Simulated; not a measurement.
# SiNb3, PBE: a self-consistent calculation at fixed positions

Program: an electronic-structure code (development build), plane waves with its own PAW datasets. The cell matches entry 1538028 of the Crystallography Open Database, at 1.008 times its volume per atom.

## Input

Lengths are in Å, energies in eV and positions fractional. Keys for the starting density, mixing and convergence are left out.

```yaml
crystal:
  lattice:
    - [4.23079355, 0.0, 0.0]
    - [0.0, 4.23079355, 0.0]
    - [0.0, 0.0, 4.23079355]
  atoms:
    - { symbol: Si, position: [0.0, 0.0, 0.0] }
    - { symbol: Nb, position: [0.0, 0.5, 0.5], spin: 1, spin_axis: [-0.02953, 0.01552, -0.99944] }
    - { symbol: Nb, position: [0.5, 0.0, 0.5], spin: 1, spin_axis: [0.5128, 0.82758, 0.22836] }
    - { symbol: Nb, position: [0.5, 0.5, 0.0], spin: 1, spin_axis: [0.81134, 0.50891, 0.28765] }
kpoints:
  mp_grid: { grid: [4, 4, 4], shift: [0.0, 0.0, 0.0] }
magnetization:
  noncollinear: true
  spin_orbit: false
scf:
  occupations: { method: fermi_dirac }
hamiltonian:
  pseudopotentials: { kind: paw }
  xc: pbe
basis:
  ecutwfc: 420
```

## Result

- Free energy: -14293.1772 eV per cell, -3573.2943 eV per atom (its zero depends on the PAW datasets)
- Energy extrapolated to zero smearing: -14293.0918 eV per cell
- Valence electrons: 43
- k-points at the start of the run: 27
- Spin: spinor wavefunctions, with every site's spin moment under 0.01 μB

Electrons near each atom are the smooth valence density's integral over a sphere (radii in Å: Si 1.40, Nb 1.40). The spheres may overlap, only waves up to 11 Å⁻¹ are summed, and the values aren't ionic charges.

| Atom | Electrons |
|---|---|
| Si 1 | 3.27 |
| Nb 2 | 11.28 |
| Nb 3 | 11.28 |
| Nb 4 | 11.28 |

Long-wave Fourier components of the smooth valence density, as its integral over the cell times exp(-iG·r), in electrons:

| h k l | d, Å | Re | Im |
|---|---|---|---|
| 0 0 1 | 4.231 | -7.07 | 0.00 |
| 0 1 0 | 4.231 | -7.07 | 0.00 |
| 1 0 0 | 4.231 | -7.07 | 0.00 |
| 0 1 1 | 2.992 | -5.64 | 0.00 |
| 0 1 -1 | 2.992 | -5.64 | 0.00 |
| 1 0 1 | 2.992 | -5.64 | 0.00 |
| 1 0 -1 | 2.992 | -5.64 | 0.00 |
| 1 1 0 | 2.992 | -5.64 | 0.00 |
| 1 -1 0 | 2.992 | -5.64 | 0.00 |
| 1 1 1 | 2.443 | 15.9 | 0.00 |
| 1 1 -1 | 2.443 | 15.9 | 0.00 |
| 1 -1 1 | 2.443 | 15.9 | 0.00 |
| 1 -1 -1 | 2.443 | 15.9 | 0.00 |
| 0 0 2 | 2.115 | 12.3 | 0.00 |

This state isn't known to be the ground state.
